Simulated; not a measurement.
# Be2Se2, r2SCAN: a self-consistent calculation at fixed positions

Program: an electronic-structure code (development build), plane waves with its own PAW datasets. The cell is strained, with displaced atoms. It was generated, and needn't be a real material.

## Input

Lengths are in Å, energies in eV and positions fractional. Keys for the starting density, mixing and convergence are left out.

```yaml
crystal:
  lattice:
    - [-2.494254, -0.028845, 2.436561]
    - [2.436763, -0.032781, 2.37907]
    - [-0.003936, 4.939382, -0.061626]
  atoms:
    - { symbol: Be, position: [0.005002, 0.9999, 0.008186] }
    - { symbol: Be, position: [0.488585, 0.502069, 0.498676] }
    - { symbol: Se, position: [0.998716, 0.500319, 0.245445] }
    - { symbol: Se, position: [0.509389, 0.995738, 0.749183] }
kpoints:
  mp_grid: { grid: [5, 5, 4], shift: [0.0, 0.5, 0.5] }
magnetization:
  spin_polarized: false
scf:
  occupations: { method: fermi_dirac, width: 0.0148 }
  lower_state_search: "off"
hamiltonian:
  pseudopotentials: { kind: paw }
  xc: r2scan
basis:
  ecutwfc: 500
```

## Result

- Free energy: -11146.1087 eV per cell, -2786.5272 eV per atom (its zero depends on the PAW datasets)
- Energy extrapolated to zero smearing: -11146.1087 eV per cell
- Valence electrons: 36
- k-points at the start of the run: 50
- Spin: not polarised

Electrons near each atom are the smooth valence density's integral over a sphere (radii in Å: Be 1.31, Se 1.40). The spheres may overlap, only waves up to 11 Å⁻¹ are summed, and the values aren't ionic charges.

| Atom | Electrons |
|---|---|
| Be 1 | 2.66 |
| Be 2 | 2.61 |
| Se 3 | 15.51 |
| Se 4 | 15.47 |

Long-wave Fourier components of the smooth valence density, as the integral over the cell of the density times exp(-iG·r), in electrons:

| h k l | d, Å | Re | Im |
|---|---|---|---|
| 0 0 1 | 4.938 | 0.32 | -0.05 |
| 1 0 0 | 3.486 | 0.03 | 0.72 |
| 0 1 0 | 3.404 | 0.00 | 0.35 |
| 1 0 -1 | 2.870 | 1.97 | 21.3 |
| 0 1 -1 | 2.828 | 0.93 | -21.1 |
| 1 0 1 | 2.825 | 0.83 | -21.1 |
| 0 1 1 | 2.778 | 0.35 | 20.8 |
| 0 0 2 | 2.469 | -18.4 | -0.70 |
| 1 -1 0 | 2.465 | -18.3 | 0.76 |
| 1 1 0 | 2.407 | -18.0 | 0.25 |
| 1 -1 1 | 2.207 | -1.02 | -0.01 |
| 1 -1 -1 | 2.204 | 0.62 | -0.05 |
| 1 1 -1 | 2.185 | 0.12 | -0.01 |
| 1 1 1 | 2.142 | -0.51 | -0.01 |

This state isn't known to be the ground state.
